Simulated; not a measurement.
# LaHg, r2SCAN: a self-consistent calculation at fixed positions

Program: an electronic-structure code (development build), plane waves with its own PAW datasets. The cell is a known structure type with other elements put in, then strained and with its atoms displaced. It was generated, and needn't be a real material.

## Input

Lengths are in Å, energies in eV and positions fractional. Keys for the starting density, mixing and convergence are left out.

```yaml
crystal:
  lattice:
    - [3.760396, 0.083515, -0.063064]
    - [0.083515, 3.782381, 0.115348]
    - [-0.063064, 0.115348, 3.820113]
  atoms:
    - { symbol: La, position: [0.472028, 0.529205, 0.447167] }
    - { symbol: Hg, position: [0.985345, 0.990563, 0.052489] }
kpoints:
  mp_grid: { grid: [5, 5, 5], shift: [0.5, 0.5, 0.0] }
magnetization:
  spin_polarized: false
scf:
  occupations: { method: cold, width: 0.0557 }
  lower_state_search: "off"
hamiltonian:
  pseudopotentials: { kind: paw }
  xc: r2scan
basis:
  ecutwfc: 500
```

## Result

- Free energy: -20093.1841 eV per cell, -10046.5920 eV per atom (its zero depends on the PAW datasets)
- Energy extrapolated to zero smearing: -20093.1838 eV per cell
- Valence electrons: 31
- k-points at the start of the run: 63
- Spin: not polarised

Electrons near each atom are the smooth valence density's integral over a sphere (radii in Å: La 1.40, Hg 1.40). The spheres may overlap, only waves up to 11 Å⁻¹ are summed, and the values aren't ionic charges.

| Atom | Electrons |
|---|---|
| La 1 | 8.27 |
| Hg 2 | 18.80 |

Long-wave Fourier components of the smooth valence density, as its integral over the cell times exp(-iG·r), in electrons:

| h k l | d, Å | Re | Im |
|---|---|---|---|
| 0 0 1 | 3.813 | 8.75 | -6.67 |
| 0 1 0 | 3.774 | 9.27 | 1.91 |
| 1 0 0 | 3.756 | 9.23 | 0.38 |
| 0 1 1 | 2.769 | 14.5 | -2.60 |
| 1 1 0 | 2.725 | 14.6 | 1.70 |
| 1 0 -1 | 2.724 | 13.7 | 4.18 |
| 1 0 1 | 2.630 | 13.4 | -1.14 |
| 1 -1 0 | 2.603 | 13.7 | 1.40 |
| 0 1 -1 | 2.603 | 12.7 | 2.70 |
| 1 1 1 | 2.237 | 6.86 | -2.30 |
| 1 -1 -1 | 2.220 | 6.27 | 3.11 |
| 1 1 -1 | 2.198 | 5.89 | 4.78 |
| 1 -1 1 | 2.086 | 6.48 | -3.50 |
| 0 0 2 | 1.907 | 6.48 | -3.68 |

This state isn't known to be the ground state.
